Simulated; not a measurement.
# RbYS2, PBE: a self-consistent calculation at fixed positions

Program: an electronic-structure code (development build), plane waves with its own PAW datasets. The cell is a known structure type with other elements put in, then strained and with its atoms displaced. It was generated, and needn't be a real material.

## Input

Lengths are in Å, energies in eV and positions fractional. Keys for the starting density, mixing and convergence are left out.

```yaml
crystal:
  lattice:
    - [3.877745, 0.115004, 0.002874]
    - [-1.839276, 3.290768, -0.01588]
    - [-0.060936, -2.263861, 7.374048]
  atoms:
    - { symbol: Rb, position: [0.062774, 0.953116, 0.004086] }
    - { symbol: "Y", position: [0.494013, 0.911466, 0.501575] }
    - { symbol: S, position: [0.204278, 0.463654, 0.736944] }
    - { symbol: S, position: [0.715692, 0.489479, 0.278017] }
kpoints:
  mp_grid: { grid: [5, 6, 3], shift: [0.5, 0.5, 0.5] }
magnetization:
  spin_polarized: false
scf:
  occupations: { method: fermi_dirac }
  lower_state_search: "off"
hamiltonian:
  pseudopotentials: { kind: paw }
  xc: pbe
basis:
  ecutwfc: 420
```

## Result

- Free energy: -8926.2371 eV per cell, -2231.5593 eV per atom (its zero depends on the PAW datasets)
- Energy extrapolated to zero smearing: -8926.2371 eV per cell
- Valence electrons: 32
- k-points at the start of the run: 45
- Spin: not polarised

Electrons near each atom are the smooth valence density's integral over a sphere (radii in Å: Rb 1.40, Y 1.40, S 1.32). The spheres may overlap, only waves up to 11 Å⁻¹ are summed, and the values aren't ionic charges.

| Atom | Electrons |
|---|---|
| Rb 1 | 7.62 |
| Y 2 | 8.87 |
| S 3 | 5.43 |
| S 4 | 5.46 |

Long-wave Fourier components of the smooth valence density, as the integral over the cell of the density times exp(-iG·r), in electrons:

| h k l | d, Å | Re | Im |
|---|---|---|---|
| 0 0 1 | 7.364 | -3.07 | -0.02 |
| 0 0 2 | 3.682 | 4.61 | 0.26 |
| 1 0 0 | 3.399 | -1.23 | -2.02 |
| 0 1 -1 | 3.310 | -0.10 | -1.58 |
| 1 0 -1 | 3.288 | 4.17 | -3.25 |
| 1 -1 0 | 3.230 | -1.03 | -0.06 |
| 0 1 0 | 3.193 | 3.19 | 3.42 |
| 1 -1 1 | 3.139 | 2.32 | -6.06 |
| 1 0 1 | 2.917 | 13.8 | -0.45 |
| 0 1 -2 | 2.872 | 12.7 | 5.23 |
| 1 -1 -1 | 2.805 | 11.8 | -3.92 |
| 1 0 -2 | 2.719 | -0.22 | -1.11 |
| 0 1 1 | 2.655 | 0.44 | -1.36 |
| 1 -1 2 | 2.635 | -0.39 | 0.03 |

This state isn't known to be the ground state.
